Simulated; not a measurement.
# Ti3Au, r2SCAN: a self-consistent calculation at fixed positions

Program: an electronic-structure code (development build), plane waves with its own PAW datasets. The cell is strained, with displaced atoms. It was generated, and needn't be a real material.

## Input

Lengths are in Å, energies in eV and positions fractional. Keys for the starting density, mixing and convergence are left out.

```yaml
crystal:
  lattice:
    - [4.164203, 0.043998, 0.016348]
    - [0.043998, 4.046652, 0.003538]
    - [0.016348, 0.003538, 4.202373]
  atoms:
    - { symbol: Ti, position: [0.971949, 0.471418, 0.535416] }
    - { symbol: Ti, position: [0.512336, 0.979858, 0.482201] }
    - { symbol: Ti, position: [0.519736, 0.489623, 0.996635] }
    - { symbol: Au, position: [0.990329, 0.968826, 0.034052] }
kpoints:
  mp_grid: { grid: [4, 5, 4], shift: [0.0, 0.0, 0.0] }
magnetization:
  spin_polarized: false
scf:
  occupations: { method: fermi_dirac }
  lower_state_search: "off"
hamiltonian:
  pseudopotentials: { kind: paw }
  xc: r2scan
basis:
  ecutwfc: 500
```

## Result

- Free energy: -20677.4367 eV per cell, -5169.3592 eV per atom (its zero depends on the PAW datasets)
- Energy extrapolated to zero smearing: -20677.3404 eV per cell
- Valence electrons: 55
- k-points at the start of the run: 42
- Spin: not polarised

Electrons near each atom are the smooth valence density's integral over a sphere (radii in Å: Ti 1.40, Au 1.40). The spheres may overlap, only waves up to 11 Å⁻¹ are summed, and the values aren't ionic charges.

| Atom | Electrons |
|---|---|
| Ti 1 | 10.83 |
| Ti 2 | 10.84 |
| Ti 3 | 10.83 |
| Au 4 | 18.05 |

Long-wave Fourier components of the smooth valence density, as its integral over the cell times exp(-iG·r), in electrons:

| h k l | d, Å | Re | Im |
|---|---|---|---|
| 0 0 1 | 4.202 | 5.56 | -1.93 |
| 1 0 0 | 4.163 | 5.52 | 4.35 |
| 0 1 0 | 4.046 | 5.32 | 1.76 |
| 1 0 1 | 2.969 | 4.37 | -0.52 |
| 1 0 -1 | 2.946 | 4.54 | 0.03 |
| 1 1 0 | 2.933 | 4.48 | -0.35 |
| 0 1 1 | 2.917 | 4.61 | -2.80 |
| 0 1 -1 | 2.912 | 2.89 | 6.91 |
| 1 -1 0 | 2.871 | 4.23 | -1.43 |
| 1 1 1 | 2.413 | 26.8 | 1.93 |
| 1 1 -1 | 2.398 | 24.8 | 6.53 |
| 1 -1 1 | 2.375 | 25.7 | -5.88 |
| 1 -1 -1 | 2.366 | 25.8 | -1.04 |
| 0 0 2 | 2.101 | 21.5 | -4.01 |

This state isn't known to be the ground state.
